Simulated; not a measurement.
# Co4S8H4, PBEsol: a self-consistent calculation at fixed positions

Program: an electronic-structure code (development build), plane waves with its own PAW datasets. The cell is a known structure type with other elements put in, then strained and with its atoms displaced. It was generated, and needn't be a real material.

## Input

Lengths are in Å, energies in eV and positions fractional. Keys for the starting density, mixing and convergence are left out.

```yaml
crystal:
  lattice:
    - [11.429747, 0.106655, -0.084437]
    - [0.032389, 3.359145, 0.091456]
    - [-0.038956, 0.138947, 5.369499]
  atoms:
    - { symbol: Co, position: [0.35469, 0.256306, 0.56039] }
    - { symbol: Co, position: [0.145394, 0.749829, 0.055648] }
    - { symbol: Co, position: [0.858512, 0.258765, 0.952326] }
    - { symbol: Co, position: [0.648492, 0.759707, 0.45506] }
    - { symbol: S, position: [0.195155, 0.237525, 0.304589] }
    - { symbol: S, position: [0.306478, 0.764223, 0.792712] }
    - { symbol: S, position: [0.696279, 0.232227, 0.201046] }
    - { symbol: S, position: [0.813733, 0.744277, 0.69474] }
    - { symbol: S, position: [0.44264, 0.738975, 0.304369] }
    - { symbol: S, position: [0.055455, 0.256853, 0.803725] }
    - { symbol: S, position: [0.949358, 0.756643, 0.203607] }
    - { symbol: S, position: [0.555492, 0.245661, 0.684472] }
    - { symbol: H, position: [0.422983, 0.75015, 0.085701] }
    - { symbol: H, position: [0.07375, 0.261526, 0.593232] }
    - { symbol: H, position: [0.919476, 0.756283, 0.408739] }
    - { symbol: H, position: [0.580101, 0.247616, 0.892464] }
kpoints:
  mp_grid: { grid: [2, 5, 4], shift: [0.5, 0.5, 0.5] }
magnetization:
  spin_polarized: false
scf:
  occupations: { method: fermi_dirac }
  lower_state_search: "off"
hamiltonian:
  pseudopotentials: { kind: paw }
  xc: pbesol
basis:
  ecutwfc: 420
```

## Result

- Free energy: -27513.9200 eV per cell, -1719.6200 eV per atom (its zero depends on the PAW datasets)
- Energy extrapolated to zero smearing: -27513.7980 eV per cell
- Valence electrons: 120
- k-points at the start of the run: 20
- Spin: not polarised

Electrons near each atom are the smooth valence density's integral over a sphere (radii in Å: Co 1.39, S 1.32, H 0.66). The spheres may overlap, only waves up to 11 Å⁻¹ are summed, and the values aren't ionic charges.

| Atom | Electrons |
|---|---|
| Co 1 | 17.20 |
| Co 2 | 17.06 |
| Co 3 | 17.07 |
| Co 4 | 17.09 |
| S 5 | 5.41 |
| S 6 | 5.46 |
| S 7 | 5.40 |
| S 8 | 5.43 |
| S 9 | 5.70 |
| S 10 | 5.76 |
| S 11 | 5.76 |
| S 12 | 5.78 |
| H 13 | 0.93 |
| H 14 | 0.98 |
| H 15 | 0.98 |
| H 16 | 0.99 |

Long-wave Fourier components of the smooth valence density, as its integral over the cell times exp(-iG·r), in electrons:

| h k l | d, Å | Re | Im |
|---|---|---|---|
| 1 0 0 | 11.427 | 0.94 | -0.30 |
| 2 0 0 | 5.714 | -13.3 | 0.74 |
| 0 0 1 | 5.363 | -0.97 | 0.63 |
| 1 0 -1 | 4.884 | 35.6 | 0.57 |
| 1 0 1 | 4.827 | 36.1 | -1.82 |
| 2 0 -1 | 3.941 | 17.6 | 0.10 |
| 2 0 1 | 3.881 | -15.5 | 0.83 |
| 3 0 0 | 3.809 | 0.91 | 0.31 |
| 0 1 0 | 3.355 | 0.14 | 0.00 |
| 1 1 0 | 3.236 | -0.88 | 0.59 |
| 1 -1 0 | 3.202 | -0.52 | 0.35 |
| 3 0 -1 | 3.128 | -38.9 | -0.53 |
| 3 0 1 | 3.083 | -40.5 | 2.28 |
| 2 1 0 | 2.918 | 32.7 | -2.86 |

This state isn't known to be the ground state.
